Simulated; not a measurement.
# Tl6Tb2, PBE: a self-consistent calculation at fixed positions

Program: an electronic-structure code (development build), plane waves with its own PAW datasets. The cell matches entry 2310452 of the Crystallography Open Database, at 1.006 times its volume per atom.

## Input

Lengths are in Å, energies in eV and positions fractional. Keys for the starting density, mixing and convergence are left out.

```yaml
crystal:
  lattice:
    - [9.37692147, 0.0, 0.0]
    - [0.0, 4.68846073, 0.0]
    - [0.0, 0.0, 4.68846073]
  atoms:
    - { symbol: Tl, position: [0.0, 0.5, 0.5] }
    - { symbol: Tl, position: [0.5, 0.5, 0.5] }
    - { symbol: Tl, position: [0.25, 0.0, 0.5] }
    - { symbol: Tl, position: [0.75, 0.0, 0.5] }
    - { symbol: Tl, position: [0.25, 0.5, 0.0] }
    - { symbol: Tl, position: [0.75, 0.5, 0.0] }
    - { symbol: Tb, position: [0.0, 0.0, 0.0], spin: 6.0 }
    - { symbol: Tb, position: [0.5, 0.0, 0.0], spin: -6.0 }
kpoints:
  mp_grid: { grid: [2, 4, 4], shift: [0.0, 0.0, 0.0] }
magnetization:
  spin_polarized: true
scf:
  occupations: { method: fermi_dirac, width: 0.0674 }
hamiltonian:
  pseudopotentials: { kind: paw }
  xc: pbe
basis:
  ecutwfc: 420
```

## Result

- Free energy: -88554.4482 eV per cell, -11069.3060 eV per atom (its zero depends on the PAW datasets)
- Energy extrapolated to zero smearing: -88554.3529 eV per cell
- Valence electrons: 116
- k-points at the start of the run: 20 (the crystal's symmetry wasn't imposed)
- Spin: collinear
- Total spin moment of the cell: about 0.0 μB

Electrons near each atom are the smooth valence density's integral over a sphere (radii in Å: Tl 1.40, Tb 1.40). The spheres may overlap, only waves up to 11 Å⁻¹ are summed, and the values aren't ionic charges. The spin moments are the program's own, from other spheres that don't overlap.

| Atom | Electrons | Spin moment, μB |
|---|---|---|
| Tl 1 | 11.35 | 0.00 |
| Tl 2 | 11.35 | 0.00 |
| Tl 3 | 11.35 | 0.00 |
| Tl 4 | 11.35 | 0.00 |
| Tl 5 | 11.35 | 0.00 |
| Tl 6 | 11.35 | 0.00 |
| Tb 7 | 16.75 | 5.81 |
| Tb 8 | 16.75 | -5.81 |

Long-wave Fourier components of the smooth valence density, as its integral over the cell times exp(-iG·r), in electrons:

| h k l | d, Å | Re | Im |
|---|---|---|---|
| 2 0 0 | 4.689 | 10.4 | 0.00 |
| 0 0 1 | 4.689 | 10.4 | 0.00 |
| 0 1 0 | 4.689 | 10.4 | 0.00 |
| 2 0 1 | 3.315 | 9.33 | 0.00 |
| 2 0 -1 | 3.315 | 9.33 | 0.00 |
| 2 1 0 | 3.315 | 9.35 | 0.00 |
| 2 -1 0 | 3.315 | 9.35 | 0.00 |
| 0 1 1 | 3.315 | 9.34 | 0.00 |
| 0 1 -1 | 3.315 | 9.34 | 0.00 |
| 2 1 1 | 2.707 | 57.8 | 0.00 |
| 2 1 -1 | 2.707 | 57.8 | 0.00 |
| 2 -1 1 | 2.707 | 57.8 | 0.00 |
| 2 -1 -1 | 2.707 | 57.8 | 0.00 |
| 4 0 0 | 2.344 | 48.3 | 0.00 |

This state isn't known to be the ground state. An open f shell has many self-consistent states, and a run often ends in a higher one.
